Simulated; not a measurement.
# N4CaPLi2, PBE: a self-consistent calculation at fixed positions

Program: an electronic-structure code (development build), plane waves with its own PAW datasets. The cell is a known structure type with other elements put in, then strained and with its atoms displaced. It was generated, and needn't be a real material.

## Input

Lengths are in Å, energies in eV and positions fractional. Keys for the starting density, mixing and convergence are left out.

```yaml
crystal:
  lattice:
    - [-2.644179, 2.581121, 3.497565]
    - [2.582378, -2.56816, 3.439286]
    - [2.621881, 2.545862, -3.487462]
  atoms:
    - { symbol: "N", position: [0.354158, 0.350541, 0.40545] }
    - { symbol: "N", position: [0.644021, 0.047345, 0.98696] }
    - { symbol: "N", position: [0.95295, 0.938007, 0.601089] }
    - { symbol: "N", position: [0.048007, 0.633654, 0.990589] }
    - { symbol: Ca, position: [0.498752, 0.504135, 0.003486] }
    - { symbol: P, position: [0.009784, 0.006651, 0.002825] }
    - { symbol: Li, position: [0.750343, 0.263724, 0.498016] }
    - { symbol: Li, position: [0.247336, 0.74409, 0.520977] }
kpoints:
  mp_grid: { grid: [4, 4, 5], shift: [0.5, 0.0, 0.0] }
magnetization:
  spin_polarized: false
scf:
  occupations: { method: fermi_dirac }
  lower_state_search: "off"
hamiltonian:
  pseudopotentials: { kind: paw }
  xc: pbe
basis:
  ecutwfc: 420
```

## Result

- Free energy: -4518.6370 eV per cell, -564.8296 eV per atom (its zero depends on the PAW datasets)
- Energy extrapolated to zero smearing: -4518.5308 eV per cell
- Valence electrons: 41
- k-points at the start of the run: 40
- Spin: not polarised

Electrons near each atom are the smooth valence density's integral over a sphere (radii in Å: N 1.02, Ca 1.40, P 1.39, Li 1.40). The spheres may overlap, only waves up to 11 Å⁻¹ are summed, and the values aren't ionic charges.

| Atom | Electrons |
|---|---|
| N 1 | 4.80 |
| N 2 | 4.72 |
| N 3 | 4.79 |
| N 4 | 4.69 |
| Ca 5 | 8.58 |
| P 6 | 5.98 |
| Li 7 | 3.70 |
| Li 8 | 3.81 |

Long-wave Fourier components of the smooth valence density, as its integral over the cell times exp(-iG·r), in electrons:

| h k l | d, Å | Re | Im |
|---|---|---|---|
| 1 0 -1 | 4.199 | -1.68 | -0.36 |
| 1 0 0 | 4.130 | -1.52 | -0.27 |
| 0 1 0 | 4.127 | -2.06 | 0.17 |
| 0 1 -1 | 4.115 | -0.76 | -0.46 |
| 1 -1 0 | 3.668 | 5.89 | -0.19 |
| 0 0 1 | 3.636 | 5.97 | 0.76 |
| 1 1 -1 | 3.468 | -0.27 | -0.46 |
| 1 -1 -1 | 2.602 | -0.42 | 1.32 |
| 1 -1 1 | 2.563 | -0.25 | 0.10 |
| 2 0 -1 | 2.540 | 8.73 | -9.73 |
| 1 1 -2 | 2.522 | 8.90 | 10.5 |
| 0 2 -1 | 2.501 | 9.62 | -10.4 |
| 1 1 0 | 2.497 | 8.35 | 9.56 |
| 2 -1 -1 | 2.219 | -5.17 | -4.16 |

This state isn't known to be the ground state.
